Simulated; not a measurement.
# HgSe2, a composed functional: a self-consistent calculation at fixed positions

Program: an electronic-structure code (development build), plane waves with its own PAW datasets. The cell is a known structure type with other elements put in, then strained and with its atoms displaced. It was generated, and needn't be a real material.

## Input

Lengths are in Å, energies in eV and positions fractional. Keys for the starting density, mixing and convergence are left out.

```yaml
crystal:
  lattice:
    - [1.823557, 3.228142, 0.038289]
    - [-1.821054, 3.226697, 0.139294]
    - [-0.186313, -1.963336, 6.640418]
  atoms:
    - { symbol: Hg, position: [0.014833, 0.989263, 0.000715] }
    - { symbol: Se, position: [0.228463, 0.293164, 0.75609] }
    - { symbol: Se, position: [0.71972, 0.741034, 0.266866] }
kpoints:
  mp_grid: { grid: [6, 6, 3], shift: [0.0, 0.0, 0.5] }
magnetization:
  spin_polarized: false
scf:
  occupations: { method: fermi_dirac }
  lower_state_search: "off"
hamiltonian:
  pseudopotentials: { kind: paw }
  xc: { exchange: rpw86, correlation: vwn5 }
basis:
  ecutwfc: 420
```

## Result

- Free energy: -25071.1963 eV per cell, -8357.0654 eV per atom (its zero depends on the PAW datasets)
- Energy extrapolated to zero smearing: -25071.1414 eV per cell
- Valence electrons: 52
- k-points at the start of the run: 56
- Spin: not polarised

Electrons near each atom are the smooth valence density's integral over a sphere (radii in Å: Hg 1.40, Se 1.40). The spheres may overlap, only waves up to 11 Å⁻¹ are summed, and the values aren't ionic charges.

| Atom | Electrons |
|---|---|
| Hg 1 | 18.66 |
| Se 2 | 14.89 |
| Se 3 | 14.82 |

Long-wave Fourier components of the smooth valence density, as its integral over the cell times exp(-iG·r), in electrons:

| h k l | d, Å | Re | Im |
|---|---|---|---|
| 0 0 1 | 6.684 | 16.9 | -0.01 |
| 0 0 2 | 3.342 | -9.33 | 3.20 |
| 0 1 0 | 3.164 | 9.34 | 1.25 |
| 1 1 -1 | 3.155 | 17.9 | 0.38 |
| 1 0 0 | 3.125 | 12.2 | -1.30 |
| 1 1 0 | 3.120 | -8.96 | -1.54 |
| 1 0 -1 | 3.045 | -8.72 | -6.22 |
| 0 1 -1 | 2.955 | -8.82 | 1.64 |
| 0 1 1 | 2.773 | 31.7 | -2.90 |
| 1 0 1 | 2.657 | 31.1 | 0.71 |
| 1 1 -2 | 2.645 | 30.0 | 3.61 |
| 1 1 1 | 2.584 | 7.73 | -0.29 |
| 1 0 -2 | 2.515 | 12.2 | -0.36 |
| 0 1 -2 | 2.398 | 14.1 | 0.93 |

This state isn't known to be the ground state.
